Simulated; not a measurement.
# Rh4Ho2, PBE: a self-consistent calculation at fixed positions

Program: an electronic-structure code (development build), plane waves with its own PAW datasets. The cell is a slab in vacuum. It was generated, and needn't be a real material.

## Input

Lengths are in Å, energies in eV and positions fractional. Keys for the starting density, mixing and convergence are left out.

```yaml
crystal:
  lattice:
    - [5.333968, 0.0, 0.0]
    - [-2.531151, 4.442625, 0.0]
    - [0.0, 0.0, 14.305038]
  atoms:
    - { symbol: Rh, position: [0.789975, 0.653886, 0.047593] }
    - { symbol: Rh, position: [0.321698, 0.244082, 0.052496] }
    - { symbol: Rh, position: [0.365126, 0.684752, 0.052059] }
    - { symbol: Rh, position: [0.289215, 0.857115, 0.22087] }
    - { symbol: Ho, position: [0.9046, 0.199769, 0.172717] }
    - { symbol: Ho, position: [0.501478, 0.548678, 0.281681] }
kpoints:
  mp_grid: { grid: [4, 4, 1], shift: [0.0, 0.5, 0.0] }
magnetization:
  spin_polarized: false
scf:
  occupations: { method: fermi_dirac }
  lower_state_search: "off"
hamiltonian:
  pseudopotentials: { kind: paw }
  xc: pbe
basis:
  ecutwfc: 420
```

## Result

- Free energy: -48240.7241 eV per cell, -8040.1207 eV per atom (its zero depends on the PAW datasets)
- Energy extrapolated to zero smearing: -48239.8943 eV per cell
- Valence electrons: 110
- k-points at the start of the run: 8
- Spin: not polarised

Electrons near each atom are the smooth valence density's integral over a sphere (radii in Å: Rh 1.40, Ho 1.40). The spheres may overlap, only waves up to 11 Å⁻¹ are summed, and the values aren't ionic charges.

| Atom | Electrons |
|---|---|
| Rh 1 | 16.24 |
| Rh 2 | 16.52 |
| Rh 3 | 16.51 |
| Rh 4 | 16.18 |
| Ho 5 | 18.99 |
| Ho 6 | 19.02 |

Long-wave Fourier components of the smooth valence density, as its integral over the cell times exp(-iG·r), in electrons:

| h k l | d, Å | Re | Im |
|---|---|---|---|
| 0 0 1 | 14.305 | 56.0 | -70.1 |
| 0 0 2 | 7.152 | -5.52 | -41.8 |
| 0 0 3 | 4.768 | 9.21 | -5.99 |
| 1 0 0 | 4.635 | -18.0 | -13.2 |
| 1 -1 0 | 4.511 | 13.9 | 11.0 |
| 0 1 0 | 4.443 | -14.7 | 9.90 |
| 1 0 1 | 4.409 | -9.75 | 4.68 |
| 1 0 -1 | 4.409 | 6.14 | -17.8 |
| 1 -1 1 | 4.302 | 19.0 | -2.41 |
| 1 -1 -1 | 4.302 | -5.24 | 5.21 |
| 0 1 1 | 4.243 | -0.65 | 9.42 |
| 0 1 -1 | 4.243 | -9.18 | -3.28 |
| 1 0 2 | 3.889 | -1.21 | -8.68 |
| 1 0 -2 | 3.889 | 4.79 | 9.00 |

This state isn't known to be the ground state.
